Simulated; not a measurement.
# SeRb2Cl6, r2SCAN: a self-consistent calculation at fixed positions

Program: an electronic-structure code (development build), plane waves with its own PAW datasets. The cell matches entry 1010186 of the Crystallography Open Database, at 1.012 times its volume per atom.

## Input

Lengths are in Å, energies in eV and positions fractional. Keys for the starting density, mixing and convergence are left out.

```yaml
crystal:
  lattice:
    - [0.0, 5.0096, 5.0096]
    - [5.0096, 0.0, 5.0096]
    - [5.0096, 5.0096, 0.0]
  atoms:
    - { symbol: Se, position: [0.0, 0.0, 0.0] }
    - { symbol: Rb, position: [0.25, 0.25, 0.25] }
    - { symbol: Rb, position: [0.75, 0.75, 0.75] }
    - { symbol: Cl, position: [0.76, 0.24, 0.24] }
    - { symbol: Cl, position: [0.24, 0.76, 0.24] }
    - { symbol: Cl, position: [0.24, 0.76, 0.76] }
    - { symbol: Cl, position: [0.76, 0.24, 0.76] }
    - { symbol: Cl, position: [0.24, 0.24, 0.76] }
    - { symbol: Cl, position: [0.76, 0.76, 0.24] }
kpoints:
  mp_grid: { grid: [3, 3, 3], shift: [0.0, 0.0, 0.0] }
magnetization:
  spin_polarized: false
scf:
  occupations: { method: fermi_dirac }
  lower_state_search: "off"
hamiltonian:
  pseudopotentials: { kind: paw }
  xc: r2scan
basis:
  ecutwfc: 500
```

## Result

- Free energy: -18547.1553 eV per cell, -2060.7950 eV per atom (its zero depends on the PAW datasets)
- Energy extrapolated to zero smearing: -18547.1553 eV per cell
- Valence electrons: 76
- k-points at the start of the run: 4
- Spin: not polarised

Electrons near each atom are the smooth valence density's integral over a sphere (radii in Å: Se 1.40, Rb 1.40, Cl 1.28). The spheres may overlap, only waves up to 11 Å⁻¹ are summed, and the values aren't ionic charges.

| Atom | Electrons |
|---|---|
| Se 1 | 14.85 |
| Rb 2 | 7.46 |
| Rb 3 | 7.46 |
| Cl 4 | 6.19 |
| Cl 5 | 6.19 |
| Cl 6 | 6.19 |
| Cl 7 | 6.19 |
| Cl 8 | 6.19 |
| Cl 9 | 6.19 |

Long-wave Fourier components of the smooth valence density, as its integral over the cell times exp(-iG·r), in electrons:

| h k l | d, Å | Re | Im |
|---|---|---|---|
| 0 0 1 | 5.785 | 16.1 | 0.00 |
| 0 1 0 | 5.785 | 16.1 | 0.00 |
| 1 0 0 | 5.785 | 16.1 | 0.00 |
| 1 1 1 | 5.785 | 16.1 | 0.00 |
| 0 1 1 | 5.010 | 11.4 | 0.00 |
| 1 0 1 | 5.010 | 11.4 | 0.00 |
| 1 1 0 | 5.010 | 11.4 | 0.00 |
| 0 1 -1 | 3.542 | 13.1 | 0.00 |
| 1 0 -1 | 3.542 | 13.1 | 0.00 |
| 1 1 2 | 3.542 | 13.1 | 0.00 |
| 1 2 1 | 3.542 | 13.1 | 0.00 |
| 1 -1 0 | 3.542 | 13.1 | 0.00 |
| 2 1 1 | 3.542 | 13.1 | 0.00 |
| 0 1 2 | 3.021 | 10.2 | 0.00 |

This state isn't known to be the ground state.
